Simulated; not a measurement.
# Cr2Fe2O6, PBE +U: a self-consistent calculation at fixed positions

Program: an electronic-structure code (development build), plane waves with its own PAW datasets. The cell matches entry 2107479 of the Crystallography Open Database, at 1.042 times its volume per atom.

## Input

Lengths are in Å, energies in eV and positions fractional. Keys for the starting density, mixing and convergence are left out.

```yaml
crystal:
  lattice:
    - [2.5739803, 1.48608451, 4.7190788]
    - [-2.5739803, 1.48608451, 4.7190788]
    - [0.0, -2.97217916, 4.7190788]
  atoms:
    - { symbol: Cr, position: [0.35412, 0.35412, 0.35412] }
    - { symbol: Cr, position: [0.64588, 0.64588, 0.64588] }
    - { symbol: Fe, position: [0.14523, 0.14523, 0.14523] }
    - { symbol: Fe, position: [0.85477, 0.85477, 0.85477] }
    - { symbol: O, position: [0.55162, 0.93892, 0.26852] }
    - { symbol: O, position: [0.26852, 0.55162, 0.93892] }
    - { symbol: O, position: [0.93892, 0.26852, 0.55162] }
    - { symbol: O, position: [0.44838, 0.06108, 0.73148] }
    - { symbol: O, position: [0.73148, 0.44838, 0.06108] }
    - { symbol: O, position: [0.06108, 0.73148, 0.44838] }
kpoints:
  mp_grid: { grid: [4, 4, 4], shift: [0.5, 0.5, 0.5] }
magnetization:
  spin_polarized: true
scf:
  occupations: { method: fermi_dirac }
hamiltonian:
  pseudopotentials: { kind: paw }
  xc: pbe
  hubbard:
    projectors: all-electron-ortho-atomic
    sites:
      - { species: Cr, l: d, u: 6.5, j: 0.88 }
      - { species: Fe, l: d, u: 2.88, j: 0.44 }
basis:
  ecutwfc: 420
```

## Result

- Free energy: -19113.7758 eV per cell, -1911.3776 eV per atom (its zero depends on the PAW datasets)
- Energy extrapolated to zero smearing: -19113.7756 eV per cell
- Valence electrons: 96
- k-points at the start of the run: 32 (the crystal's symmetry wasn't imposed)
- Spin: collinear
- Total spin moment of the cell: about 4.0 μB

Electrons near each atom are the smooth valence density's integral over a sphere (radii in Å: Cr 1.40, Fe 1.40, O 0.95). The spheres may overlap, only waves up to 11 Å⁻¹ are summed, and the values aren't ionic charges. The spin moments are the program's own, from other spheres that don't overlap.

| Atom | Electrons | Spin moment, μB |
|---|---|---|
| Cr 1 | 13.85 | -2.29 |
| Cr 2 | 13.85 | -2.29 |
| Fe 3 | 15.27 | 3.86 |
| Fe 4 | 15.27 | 3.86 |
| O 5 | 5.71 | 0.21 |
| O 6 | 5.71 | 0.21 |
| O 7 | 5.71 | 0.21 |
| O 8 | 5.71 | 0.21 |
| O 9 | 5.71 | 0.21 |
| O 10 | 5.71 | 0.21 |

Long-wave Fourier components of the smooth valence density, as the integral over the cell of the density times exp(-iG·r), in electrons:

| h k l | d, Å | Re | Im |
|---|---|---|---|
| 1 1 1 | 4.719 | -1.73 | 0.00 |
| 0 0 1 | 4.252 | 1.06 | 0.00 |
| 0 1 0 | 4.252 | 1.06 | 0.00 |
| 1 0 0 | 4.252 | 1.06 | 0.00 |
| 0 1 1 | 3.772 | -14.7 | 0.00 |
| 1 0 1 | 3.772 | -14.7 | 0.00 |
| 1 1 0 | 3.772 | -14.7 | 0.00 |
| 1 1 2 | 2.772 | -31.2 | 0.00 |
| 1 2 1 | 2.772 | -31.2 | 0.00 |
| 2 1 1 | 2.772 | -31.2 | 0.00 |
| 1 -1 0 | 2.574 | 25.3 | 0.00 |
| 0 1 -1 | 2.574 | 25.3 | 0.00 |
| 1 0 -1 | 2.574 | 25.3 | 0.00 |
| 1 2 2 | 2.390 | -0.09 | 0.00 |

This state isn't known to be the ground state.
